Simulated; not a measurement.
# Bi4Pb2CdS9, r2SCAN: a self-consistent calculation at fixed positions

Program: an electronic-structure code (development build), plane waves with its own PAW datasets. The cell is strained, with displaced atoms. It was generated, and needn't be a real material.

## Input

Lengths are in Å, energies in eV and positions fractional. Keys for the starting density, mixing and convergence are left out.

```yaml
crystal:
  lattice:
    - [0.004016, 4.027, 0.00319]
    - [6.566304, -2.006914, -0.013427]
    - [2.620104, -0.009271, -14.881523]
  atoms:
    - { symbol: Bi, position: [0.708694, 0.470021, 0.864072] }
    - { symbol: Bi, position: [0.283692, 0.473574, 0.143773] }
    - { symbol: Bi, position: [0.44332, 0.769857, 0.570092] }
    - { symbol: Bi, position: [0.693454, 0.34672, 0.437736] }
    - { symbol: Pb, position: [0.992918, 0.054046, 0.680059] }
    - { symbol: Pb, position: [0.003425, 0.912874, 0.305407] }
    - { symbol: Cd, position: [0.994313, 0.022764, 0.003236] }
    - { symbol: S, position: [0.666249, 0.25513, 0.040073] }
    - { symbol: S, position: [0.357192, 0.744598, 0.954362] }
    - { symbol: S, position: [0.068216, 0.176562, 0.860469] }
    - { symbol: S, position: [0.868306, 0.779027, 0.16149] }
    - { symbol: S, position: [0.035586, 0.010232, 0.512586] }
    - { symbol: S, position: [0.745189, 0.438437, 0.615818] }
    - { symbol: S, position: [0.292668, 0.588034, 0.385809] }
    - { symbol: S, position: [0.379828, 0.810047, 0.719774] }
    - { symbol: S, position: [0.576458, 0.170825, 0.28234] }
kpoints:
  mp_grid: { grid: [5, 3, 2], shift: [0.0, 0.0, 0.5] }
magnetization:
  spin_polarized: false
scf:
  occupations: { method: fermi_dirac, width: 0.0326 }
  lower_state_search: "off"
hamiltonian:
  pseudopotentials: { kind: paw }
  xc: r2scan
basis:
  ecutwfc: 500
```

## Result

- Free energy: -89910.3520 eV per cell, -5619.3970 eV per atom (its zero depends on the PAW datasets)
- Energy extrapolated to zero smearing: -89910.3520 eV per cell
- Valence electrons: 162
- k-points at the start of the run: 15
- Spin: not polarised

Electrons near each atom are the smooth valence density's integral over a sphere (radii in Å: Bi 1.40, Pb 1.40, Cd 1.40, S 1.32). The spheres may overlap, only waves up to 11 Å⁻¹ are summed, and the values aren't ionic charges.

| Atom | Electrons |
|---|---|
| Bi 1 | 12.52 |
| Bi 2 | 12.49 |
| Bi 3 | 12.89 |
| Bi 4 | 12.70 |
| Pb 5 | 12.07 |
| Pb 6 | 12.09 |
| Cd 7 | 18.88 |
| S 8 | 5.28 |
| S 9 | 5.13 |
| S 10 | 5.43 |
| S 11 | 5.35 |
| S 12 | 5.47 |
| S 13 | 5.22 |
| S 14 | 5.36 |
| S 15 | 5.53 |
| S 16 | 5.37 |

Long-wave Fourier components of the smooth valence density, as its integral over the cell times exp(-iG·r), in electrons:

| h k l | d, Å | Re | Im |
|---|---|---|---|
| 0 0 1 | 14.877 | 2.43 | -0.41 |
| 0 0 2 | 7.438 | 16.6 | -2.91 |
| 0 1 0 | 6.467 | 11.8 | -1.48 |
| 0 1 1 | 6.351 | 0.96 | -3.52 |
| 0 1 -1 | 5.584 | 2.47 | -12.0 |
| 0 1 2 | 5.368 | 14.3 | -12.4 |
| 0 0 3 | 4.959 | 13.2 | 6.78 |
| 0 1 -2 | 4.505 | -8.00 | 2.27 |
| 0 1 3 | 4.317 | 27.9 | 10.5 |
| 1 0 0 | 3.847 | 15.0 | 6.31 |
| 1 -1 0 | 3.842 | 20.6 | 1.09 |
| 1 0 1 | 3.771 | 9.05 | -4.69 |
| 1 -1 -1 | 3.770 | 21.2 | 5.71 |
| 0 0 4 | 3.719 | -4.86 | 1.33 |

This state isn't known to be the ground state.
